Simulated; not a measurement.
# IS, r2SCAN: a self-consistent calculation at fixed positions

Program: an electronic-structure code (development build), plane waves with its own PAW datasets. The cell is a known structure type with other elements put in, at an estimated volume, with no exact symmetry. It was generated, and needn't be a real material.

## Input

Lengths are in Å, energies in eV and positions fractional. Keys for the starting density, mixing and convergence are left out.

```yaml
crystal:
  lattice:
    - [0.05284005, 3.05166028, 3.00771186]
    - [3.12897761, -0.04181923, 3.10237114]
    - [3.11098014, 3.12832308, -0.02382275]
  atoms:
    - { symbol: I, position: [0.98689, 0.992542, 0.004179] }
    - { symbol: S, position: [0.258647, 0.243192, 0.230248] }
kpoints:
  mp_grid: { grid: [5, 5, 5], shift: [0.0, 0.0, 0.0] }
magnetization:
  spin_polarized: false
scf:
  occupations: { method: gaussian, width: 0.0806 }
  lower_state_search: "off"
hamiltonian:
  pseudopotentials: { kind: paw }
  xc: r2scan
basis:
  ecutwfc: 500
```

## Result

- Free energy: -8431.2960 eV per cell, -4215.6480 eV per atom (its zero depends on the PAW datasets)
- Energy extrapolated to zero smearing: -8431.2934 eV per cell
- Valence electrons: 23
- k-points at the start of the run: 63
- Spin: not polarised

Electrons near each atom are the smooth valence density's integral over a sphere (radii in Å: I 1.40, S 1.32). The spheres may overlap, only waves up to 11 Å⁻¹ are summed, and the values aren't ionic charges.

| Atom | Electrons |
|---|---|
| I 1 | 15.02 |
| S 2 | 5.21 |

Long-wave Fourier components of the smooth valence density, as its integral over the cell times exp(-iG·r), in electrons:

| h k l | d, Å | Re | Im |
|---|---|---|---|
| 0 1 0 | 3.628 | 11.7 | -2.82 |
| 0 0 1 | 3.599 | 11.9 | -3.60 |
| 1 1 1 | 3.562 | 11.0 | 4.44 |
| 1 0 0 | 3.482 | 11.0 | -2.27 |
| 1 0 1 | 3.109 | 7.61 | 0.42 |
| 0 1 1 | 3.093 | 7.64 | -0.28 |
| 1 1 0 | 3.065 | 7.48 | 1.38 |
| 0 1 -1 | 2.226 | 8.53 | 0.44 |
| 1 1 2 | 2.206 | 8.41 | 0.83 |
| 1 2 1 | 2.203 | 8.38 | 1.28 |
| 1 -1 0 | 2.180 | 8.42 | 0.13 |
| 1 0 -1 | 2.152 | 8.16 | 0.57 |
| 2 1 1 | 2.142 | 8.09 | 1.37 |
| 1 0 2 | 1.894 | 5.89 | 0.73 |

This state isn't known to be the ground state.
